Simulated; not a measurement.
# Mg2Au, a composed functional: a self-consistent calculation at fixed positions

Program: an electronic-structure code (development build), plane waves with its own PAW datasets. The cell is a known structure type with other elements put in, then strained and with its atoms displaced. It was generated, and needn't be a real material.

## Input

Lengths are in Å, energies in eV and positions fractional. Keys for the starting density, mixing and convergence are left out.

```yaml
crystal:
  lattice:
    - [0.065274, 3.316483, -0.010371]
    - [3.422372, 0.065274, 0.011852]
    - [1.722391, 1.709633, -6.069594]
  atoms:
    - { symbol: Mg, position: [0.379579, 0.382157, 0.239287] }
    - { symbol: Mg, position: [0.66618, 0.667254, 0.721634] }
    - { symbol: Au, position: [0.014021, 0.010315, 0.024133] }
kpoints:
  mp_grid: { grid: [6, 6, 3], shift: [0.5, 0.5, 0.0] }
magnetization:
  spin_polarized: false
scf:
  occupations: { method: cold, width: 0.0534 }
  lower_state_search: "off"
hamiltonian:
  pseudopotentials: { kind: paw }
  xc: { exchange: rpbe, correlation: pbe }
basis:
  ecutwfc: 420
```

## Result

- Free energy: -17017.6640 eV per cell, -5672.5547 eV per atom (its zero depends on the PAW datasets)
- Energy extrapolated to zero smearing: -17017.6639 eV per cell
- Valence electrons: 39
- k-points at the start of the run: 54
- Spin: not polarised

Electrons near each atom are the smooth valence density's integral over a sphere (radii in Å: Mg 1.40, Au 1.40). The spheres may overlap, only waves up to 11 Å⁻¹ are summed, and the values aren't ionic charges.

| Atom | Electrons |
|---|---|
| Mg 1 | 8.99 |
| Mg 2 | 8.76 |
| Au 3 | 17.88 |

Long-wave Fourier components of the smooth valence density, as its integral over the cell times exp(-iG·r), in electrons:

| h k l | d, Å | Re | Im |
|---|---|---|---|
| 0 0 1 | 6.070 | 15.6 | -2.68 |
| 0 1 0 | 3.298 | 3.57 | 0.59 |
| 0 1 1 | 3.286 | 1.42 | -2.37 |
| 1 0 1 | 3.203 | 1.18 | -2.72 |
| 1 0 0 | 3.192 | 3.39 | 0.18 |
| 0 0 2 | 3.035 | -2.45 | -7.01 |
| 0 1 -1 | 2.622 | 20.5 | -2.07 |
| 0 1 2 | 2.603 | 18.7 | -2.80 |
| 1 0 2 | 2.572 | 18.3 | -2.87 |
| 1 0 -1 | 2.556 | 20.1 | -2.18 |
| 1 1 1 | 2.428 | 21.2 | -5.00 |
| 1 -1 0 | 2.336 | 21.4 | -0.06 |
| 1 1 0 | 2.255 | 5.69 | -0.48 |
| 1 1 2 | 2.254 | 8.96 | -3.78 |

This state isn't known to be the ground state.
